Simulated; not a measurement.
# F2, PBE: a self-consistent calculation at fixed positions

Program: an electronic-structure code (development build), plane waves with its own PAW datasets. The system is an isolated atom, molecule or cluster in a periodic box.

## Input

Lengths are in Å, energies in eV and positions fractional. Keys for the starting density, mixing and convergence are left out.

```yaml
crystal:
  lattice:
    - [7.154694, 0.0, 0.0]
    - [0.0, 9.434812, 0.0]
    - [0.0, 0.0, 6.583721]
  atoms:
    - { symbol: F, position: [0.46845, 0.367739, 0.299374] }
    - { symbol: F, position: [0.425896, 0.272662, 0.43399] }
kpoints:
  mp_grid: { grid: [1, 1, 1], shift: [0.0, 0.0, 0.0] }
magnetization:
  spin_polarized: false
scf:
  occupations: { method: fermi_dirac }
  lower_state_search: "off"
hamiltonian:
  pseudopotentials: { kind: paw }
  xc: pbe
basis:
  ecutwfc: 420
```

## Result

- Free energy: -1610.8812 eV per cell, -805.4406 eV per atom (its zero depends on the PAW datasets)
- Energy extrapolated to zero smearing: -1610.8812 eV per cell
- Valence electrons: 14
- k-points at the start of the run: 1
- Spin: not polarised

Electrons near each atom are the smooth valence density's integral over a sphere (radii in Å: F 0.96). The spheres may overlap, only waves up to 11 Å⁻¹ are summed, and the values aren't ionic charges.

| Atom | Electrons |
|---|---|
| F 1 | 6.84 |
| F 2 | 6.84 |

Long-wave Fourier components of the smooth valence density, as its integral over the cell times exp(-iG·r), in electrons:

| h k l | d, Å | Re | Im |
|---|---|---|---|
| 0 1 0 | 9.435 | -5.54 | -11.7 |
| 1 0 0 | 7.155 | -12.4 | -4.28 |
| 0 0 1 | 6.584 | -8.02 | -8.91 |
| 1 1 0 | 5.701 | 1.27 | 11.6 |
| 1 -1 0 | 5.701 | 8.86 | -9.08 |
| 0 1 1 | 5.399 | -4.88 | 11.7 |
| 0 1 -1 | 5.399 | 9.17 | 2.76 |
| 1 0 1 | 4.845 | 4.67 | 11.0 |
| 1 0 -1 | 4.845 | 9.27 | -5.13 |
| 0 2 0 | 4.717 | -6.52 | 7.92 |
| 1 1 1 | 4.310 | 8.04 | -9.02 |
| 1 1 -1 | 4.310 | -6.45 | -4.64 |
| 1 -1 1 | 4.310 | -10.1 | -0.40 |
| 1 -1 -1 | 4.310 | 0.76 | 11.7 |

This state isn't known to be the ground state.
